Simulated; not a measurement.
# Cs4P6Ge, PBE: a self-consistent calculation at fixed positions

Program: an electronic-structure code (development build), plane waves with its own PAW datasets. The cell is a crystal's, with a point defect. It was generated, and needn't be a real material.

## Input

Lengths are in Å, energies in eV and positions fractional. Keys for the starting density, mixing and convergence are left out.

```yaml
crystal:
  lattice:
    - [-5.116085, -0.016441, 4.848543]
    - [5.102062, 0.003984, 4.833727]
    - [0.008349, 7.669208, 4.831237]
  atoms:
    - { symbol: Cs, position: [0.75391, 0.255306, 0.493375] }
    - { symbol: Cs, position: [0.249886, 0.750725, 0.5003] }
    - { symbol: P, position: [0.122692, 0.123276, 0.139232] }
    - { symbol: P, position: [0.272014, 0.270872, 0.854756] }
    - { symbol: P, position: [0.862692, 0.877784, 0.858822] }
    - { symbol: P, position: [0.729003, 0.738586, 0.139676] }
    - { symbol: P, position: [0.858778, 0.857627, 0.284066] }
    - { symbol: P, position: [0.147125, 0.135582, 0.720393] }
    - { symbol: Cs, position: [0.711309, 0.288535, 0.999208] }
    - { symbol: Cs, position: [0.284923, 0.709293, 0.002408] }
    - { symbol: Ge, position: [0.758416, 0.769643, 0.52285] }
kpoints:
  mp_grid: { grid: [3, 3, 3], shift: [0.0, 0.0, 0.0] }
magnetization:
  spin_polarized: false
scf:
  occupations: { method: fermi_dirac }
  lower_state_search: "off"
hamiltonian:
  pseudopotentials: { kind: paw }
  xc: pbe
basis:
  ecutwfc: 420
```

## Result

- Free energy: -31513.6580 eV per cell, -2864.8780 eV per atom (its zero depends on the PAW datasets)
- Energy extrapolated to zero smearing: -31513.6067 eV per cell
- Valence electrons: 80
- k-points at the start of the run: 14
- Spin: not polarised

Electrons near each atom are the smooth valence density's integral over a sphere (radii in Å: Cs 1.40, P 1.39, Ge 1.40). The spheres may overlap, only waves up to 11 Å⁻¹ are summed, and the values aren't ionic charges.

| Atom | Electrons |
|---|---|
| Cs 1 | 6.70 |
| Cs 2 | 6.69 |
| P 3 | 4.67 |
| P 4 | 4.63 |
| P 5 | 4.61 |
| P 6 | 4.68 |
| P 7 | 5.46 |
| P 8 | 4.57 |
| Cs 9 | 6.70 |
| Cs 10 | 6.70 |
| Ge 11 | 13.43 |

Long-wave Fourier components of the smooth valence density, as its integral over the cell times exp(-iG·r), in electrons:

| h k l | d, Å | Re | Im |
|---|---|---|---|
| 0 0 1 | 7.675 | -3.79 | 1.74 |
| 1 0 0 | 6.409 | 7.18 | 12.9 |
| 1 0 1 | 6.387 | 4.19 | -12.7 |
| 0 1 1 | 6.385 | 3.48 | -12.4 |
| 0 1 0 | 6.380 | 8.23 | 12.8 |
| 1 -1 0 | 5.109 | 11.4 | 0.98 |
| 1 1 1 | 4.841 | 6.96 | -3.72 |
| 1 -1 -1 | 4.261 | -4.05 | -2.43 |
| 1 -1 1 | 4.245 | -3.93 | 1.53 |
| 1 0 -1 | 4.148 | -5.88 | -11.0 |
| 0 1 2 | 4.136 | -1.60 | 10.5 |
| 0 1 -1 | 4.133 | -6.15 | -11.4 |
| 1 0 2 | 4.130 | -3.15 | 10.8 |
| 1 1 0 | 4.099 | 1.03 | 1.80 |

This state isn't known to be the ground state.
